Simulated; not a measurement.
# Sc2Ce2Si2, r2SCAN: a self-consistent calculation at fixed positions

Program: an electronic-structure code (development build), plane waves with its own PAW datasets. The cell is a slab in vacuum. It was generated, and needn't be a real material.

## Input

Lengths are in Å, energies in eV and positions fractional. Keys for the starting density, mixing and convergence are left out.

```yaml
crystal:
  lattice:
    - [10.347575, 0.0, 0.0]
    - [-0.927768, 4.324449, 0.0]
    - [0.0, 0.0, 14.129296]
  atoms:
    - { symbol: Sc, position: [0.819647, 0.906961, 0.160832] }
    - { symbol: Sc, position: [0.94389, 0.48444, 0.040934] }
    - { symbol: Ce, position: [0.290014, 0.654765, 0.048385] }
    - { symbol: Ce, position: [0.613499, 0.314766, 0.042069] }
    - { symbol: Si, position: [0.541273, 0.802663, 0.194498] }
    - { symbol: Si, position: [0.099042, 0.050588, 0.128847] }
kpoints:
  mp_grid: { grid: [2, 4, 1], shift: [0.5, 0.0, 0.0] }
magnetization:
  spin_polarized: false
scf:
  occupations: { method: fermi_dirac }
  lower_state_search: "off"
hamiltonian:
  pseudopotentials: { kind: paw }
  xc: r2scan
basis:
  ecutwfc: 500
```

## Result

- Free energy: -18732.9191 eV per cell, -3122.1532 eV per atom (its zero depends on the PAW datasets)
- Energy extrapolated to zero smearing: -18732.6136 eV per cell
- Valence electrons: 54
- k-points at the start of the run: 4
- Spin: not polarised

Electrons near each atom are the smooth valence density's integral over a sphere (radii in Å: Sc 1.40, Ce 1.40, Si 1.40). The spheres may overlap, only waves up to 11 Å⁻¹ are summed, and the values aren't ionic charges.

| Atom | Electrons |
|---|---|
| Sc 1 | 9.35 |
| Sc 2 | 9.36 |
| Ce 3 | 9.21 |
| Ce 4 | 9.25 |
| Si 5 | 2.93 |
| Si 6 | 3.05 |

Long-wave Fourier components of the smooth valence density, as its integral over the cell times exp(-iG·r), in electrons:

| h k l | d, Å | Re | Im |
|---|---|---|---|
| 0 0 1 | 14.129 | 41.6 | -24.6 |
| 1 0 0 | 10.117 | 2.53 | 8.27 |
| 1 0 1 | 8.226 | 8.84 | 2.22 |
| 1 0 -1 | 8.226 | -4.38 | 6.12 |
| 0 0 2 | 7.065 | 18.1 | -29.7 |
| 1 0 2 | 5.792 | 6.29 | -6.83 |
| 1 0 -2 | 5.792 | -5.62 | 0.47 |
| 2 0 0 | 5.059 | -1.77 | 4.09 |
| 2 0 1 | 4.763 | 1.98 | 4.83 |
| 2 0 -1 | 4.763 | -3.73 | 0.79 |
| 0 0 3 | 4.710 | 3.90 | -19.6 |
| 0 1 0 | 4.324 | -5.05 | 4.26 |
| 1 -1 0 | 4.317 | -5.58 | 2.15 |
| 1 0 3 | 4.270 | -2.62 | -8.48 |

This state isn't known to be the ground state.
